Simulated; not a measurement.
# As4La2Pd2, PBE: a self-consistent calculation at fixed positions

Program: an electronic-structure code (development build), plane waves with its own PAW datasets. The cell is a known structure type with other elements put in, then strained and with its atoms displaced. It was generated, and needn't be a real material.

## Input

Lengths are in Å, energies in eV and positions fractional. Keys for the starting density, mixing and convergence are left out.

```yaml
crystal:
  lattice:
    - [4.227443, 0.008691, -0.027171]
    - [0.008691, 4.255028, 0.014491]
    - [-0.059601, 0.031786, 9.265201]
  atoms:
    - { symbol: As, position: [0.806444, 0.302315, 0.520235] }
    - { symbol: As, position: [0.211041, 0.710518, 0.498867] }
    - { symbol: As, position: [0.251049, 0.221305, 0.65182] }
    - { symbol: As, position: [0.768303, 0.819048, 0.329119] }
    - { symbol: La, position: [0.191214, 0.232976, 0.270525] }
    - { symbol: La, position: [0.732733, 0.792274, 0.744177] }
    - { symbol: Pd, position: [0.787036, 0.285362, 0.000429] }
    - { symbol: Pd, position: [0.227462, 0.700405, 0.971578] }
kpoints:
  mp_grid: { grid: [4, 4, 2], shift: [0.5, 0.5, 0.0] }
magnetization:
  spin_polarized: false
scf:
  occupations: { method: fermi_dirac }
  lower_state_search: "off"
hamiltonian:
  pseudopotentials: { kind: paw }
  xc: pbe
basis:
  ecutwfc: 420
```

## Result

- Free energy: -45869.9405 eV per cell, -5733.7426 eV per atom (its zero depends on the PAW datasets)
- Energy extrapolated to zero smearing: -45869.8523 eV per cell
- Valence electrons: 118
- k-points at the start of the run: 16
- Spin: not polarised

Electrons near each atom are the smooth valence density's integral over a sphere (radii in Å: As 1.40, La 1.40, Pd 1.40). The spheres may overlap, only waves up to 11 Å⁻¹ are summed, and the values aren't ionic charges.

| Atom | Electrons |
|---|---|
| As 1 | 14.56 |
| As 2 | 14.45 |
| As 3 | 14.45 |
| As 4 | 14.30 |
| La 5 | 8.43 |
| La 6 | 8.38 |
| Pd 7 | 17.13 |
| Pd 8 | 17.15 |

Long-wave Fourier components of the smooth valence density, as its integral over the cell times exp(-iG·r), in electrons:

| h k l | d, Å | Re | Im |
|---|---|---|---|
| 0 0 1 | 9.264 | -11.0 | 3.85 |
| 0 0 2 | 4.632 | 28.8 | 2.20 |
| 0 1 0 | 4.255 | -4.81 | -1.13 |
| 1 0 0 | 4.227 | 15.4 | -0.28 |
| 0 1 1 | 3.877 | 2.08 | -1.67 |
| 1 0 -1 | 3.865 | -12.1 | 5.26 |
| 0 1 -1 | 3.857 | -10.7 | 4.09 |
| 1 0 1 | 3.827 | 7.09 | -1.01 |
| 0 1 2 | 3.144 | -39.3 | -0.81 |
| 1 0 -2 | 3.143 | 18.8 | -3.95 |
| 0 1 -2 | 3.123 | 6.05 | -3.67 |
| 1 0 2 | 3.103 | -1.38 | -1.38 |
| 0 0 3 | 3.088 | 24.8 | 13.0 |
| 1 1 0 | 3.005 | 11.6 | 0.65 |

This state isn't known to be the ground state.
